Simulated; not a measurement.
# Si4Sm2Ag4, PBE: a self-consistent calculation at fixed positions

Program: an electronic-structure code (development build), plane waves with its own PAW datasets. The cell matches entry 1509716 of the Crystallography Open Database, at 0.972 times its volume per atom.

## Input

Lengths are in Å, energies in eV and positions fractional. Keys for the starting density, mixing and convergence are left out.

```yaml
crystal:
  lattice:
    - [-2.06462091, 2.06462091, 5.29402676]
    - [4.12924182, -4.12924182, 10.58805352]
    - [2.06462091, 2.06462091, -5.29402676]
  atoms:
    - { symbol: Si, position: [0.378, 0.189, 0.0] }
    - { symbol: Si, position: [0.378, 0.689, 0.0] }
    - { symbol: Si, position: [0.622, 0.311, 0.0] }
    - { symbol: Si, position: [0.622, 0.811, 0.0] }
    - { symbol: Sm, position: [0.0, 0.0, 0.0], spin: 4.21 }
    - { symbol: Sm, position: [0.0, 0.5, 0.0], spin: -4.21 }
    - { symbol: Ag, position: [0.75, 0.125, 0.5] }
    - { symbol: Ag, position: [0.75, 0.625, 0.5] }
    - { symbol: Ag, position: [0.25, 0.375, 0.5] }
    - { symbol: Ag, position: [0.25, 0.875, 0.5] }
kpoints:
  mp_grid: { grid: [5, 3, 6], shift: [0.5, 0.5, 0.5] }
magnetization:
  spin_polarized: true
scf:
  occupations: { method: fermi_dirac }
  lower_state_search: "off"
hamiltonian:
  pseudopotentials: { kind: paw }
  xc: pbe
basis:
  ecutwfc: 420
```

## Result

- Free energy: -49397.3889 eV per cell, -4939.7389 eV per atom (its zero depends on the PAW datasets)
- Valence electrons: 124
- Spin: collinear
- Total spin moment of the cell: about 0.0 μB

Electrons near each atom are the smooth valence density's integral over a sphere (radii in Å: Si 1.40, Sm 1.40, Ag 1.40). The spheres may overlap, only waves up to 11 Å⁻¹ are summed, and the values aren't ionic charges. The spin moments are the program's own, from other spheres that don't overlap.

| Atom | Electrons | Spin moment, μB |
|---|---|---|
| Si 1 | 3.58 | 0.00 |
| Si 2 | 3.58 | 0.00 |
| Si 3 | 3.58 | 0.00 |
| Si 4 | 3.58 | 0.00 |
| Sm 5 | 13.74 | 5.54 |
| Sm 6 | 13.74 | -5.54 |
| Ag 7 | 18.44 | 0.00 |
| Ag 8 | 18.44 | 0.00 |
| Ag 9 | 18.44 | 0.00 |
| Ag 10 | 18.44 | 0.00 |

Long-wave Fourier components of the smooth valence density, as its integral over the cell times exp(-iG·r), in electrons:

| h k l | d, Å | Re | Im |
|---|---|---|---|
| 1 2 -1 | 5.294 | -39.9 | 0.00 |
| 0 2 0 | 3.847 | 16.0 | 0.00 |
| 0 2 -1 | 3.847 | 16.0 | 0.00 |
| 1 0 0 | 3.847 | 16.0 | 0.00 |
| 1 0 -1 | 3.847 | 16.0 | 0.00 |
| 0 0 1 | 2.920 | -28.6 | 0.00 |
| 1 -2 0 | 2.920 | -28.6 | 0.00 |
| 1 4 -2 | 2.683 | 17.5 | 0.00 |
| 1 4 -1 | 2.683 | 17.4 | 0.00 |
| 2 2 -2 | 2.683 | 17.5 | 0.00 |
| 2 2 -1 | 2.683 | 17.5 | 0.00 |
| 2 4 -2 | 2.647 | 57.8 | 0.00 |
| 0 4 -1 | 2.557 | 58.8 | 0.00 |
| 1 2 0 | 2.557 | 58.8 | 0.00 |

This state isn't known to be the ground state. An open f shell has many self-consistent states, and a run often ends in a higher one.
